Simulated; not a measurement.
# CrF4CsAl3, r2SCAN: a self-consistent calculation at fixed positions

Program: an electronic-structure code (development build), plane waves with its own PAW datasets. The system is an isolated atom, molecule or cluster in a periodic box.

## Input

Lengths are in Å, energies in eV and positions fractional. Keys for the starting density, mixing and convergence are left out.

```yaml
crystal:
  lattice:
    - [17.310076, 0.0, 0.0]
    - [0.0, 17.310076, 0.0]
    - [0.0, 0.0, 17.310076]
  atoms:
    - { symbol: Cr, position: [0.5, 0.5, 0.5], spin: 3 }
    - { symbol: F, position: [0.5, 0.5, 0.401216968] }
    - { symbol: F, position: [0.416447642, 0.451779385, 0.53058174] }
    - { symbol: F, position: [0.583520504, 0.451779385, 0.53058174] }
    - { symbol: F, position: [0.499984073, 0.596468817, 0.53058174] }
    - { symbol: Cs, position: [0.340715378, 0.408055314, 0.363491342] }
    - { symbol: Al, position: [0.659252769, 0.408055314, 0.594088082] }
    - { symbol: Al, position: [0.499984073, 0.683916958, 0.594088082] }
    - { symbol: Al, position: [0.340715378, 0.408055314, 0.594088082] }
kpoints:
  mp_grid: { grid: [1, 1, 1], shift: [0.0, 0.0, 0.0] }
magnetization:
  spin_polarized: true
scf:
  occupations: { method: fermi_dirac }
hamiltonian:
  pseudopotentials: { kind: paw }
  xc: r2scan
basis:
  ecutwfc: 500
```

## Result

- Free energy: -13923.6310 eV per cell, -1547.0701 eV per atom (its zero depends on the PAW datasets)
- Energy extrapolated to zero smearing: -13923.5638 eV per cell
- Valence electrons: 60
- k-points at the start of the run: 1
- Spin: collinear
- Total spin moment of the cell: about 3.9 μB

Electrons near each atom are the smooth valence density's integral over a sphere (radii in Å: Cr 1.40, F 0.96, Cs 1.40, Al 1.40). The spheres may overlap, only waves up to 11 Å⁻¹ are summed, and the values aren't ionic charges. The spin moments are the program's own, from other spheres that don't overlap.

| Atom | Electrons | Spin moment, μB |
|---|---|---|
| Cr 1 | 15.54 | 2.56 |
| F 2 | 6.80 | 0.06 |
| F 3 | 6.86 | 0.02 |
| F 4 | 6.86 | 0.05 |
| F 5 | 6.85 | 0.05 |
| Cs 6 | 6.66 | -0.02 |
| Al 7 | 1.91 | 0.03 |
| Al 8 | 1.91 | 0.03 |
| Al 9 | 1.95 | -0.03 |

Long-wave Fourier components of the smooth valence density, as its integral over the cell times exp(-iG·r), in electrons:

| h k l | d, Å | Re | Im |
|---|---|---|---|
| 0 0 1 | 17.310 | -52.7 | -1.31 |
| 0 1 0 | 17.310 | -52.8 | -5.26 |
| 1 0 0 | 17.310 | -50.3 | -6.98 |
| 0 1 1 | 12.240 | 44.0 | 5.79 |
| 0 1 -1 | 12.240 | 49.7 | 1.31 |
| 1 0 1 | 12.240 | 40.3 | 5.05 |
| 1 0 -1 | 12.240 | 50.2 | 4.01 |
| 1 1 0 | 12.240 | 41.1 | 6.67 |
| 1 -1 0 | 12.240 | 48.5 | 4.60 |
| 1 1 1 | 9.994 | -32.1 | -3.05 |
| 1 1 -1 | 9.994 | -44.5 | -5.05 |
| 1 -1 1 | 9.994 | -41.3 | -7.36 |
| 1 -1 -1 | 9.994 | -44.8 | 0.90 |
| 0 0 2 | 8.655 | 36.0 | -0.52 |

This state isn't known to be the ground state.
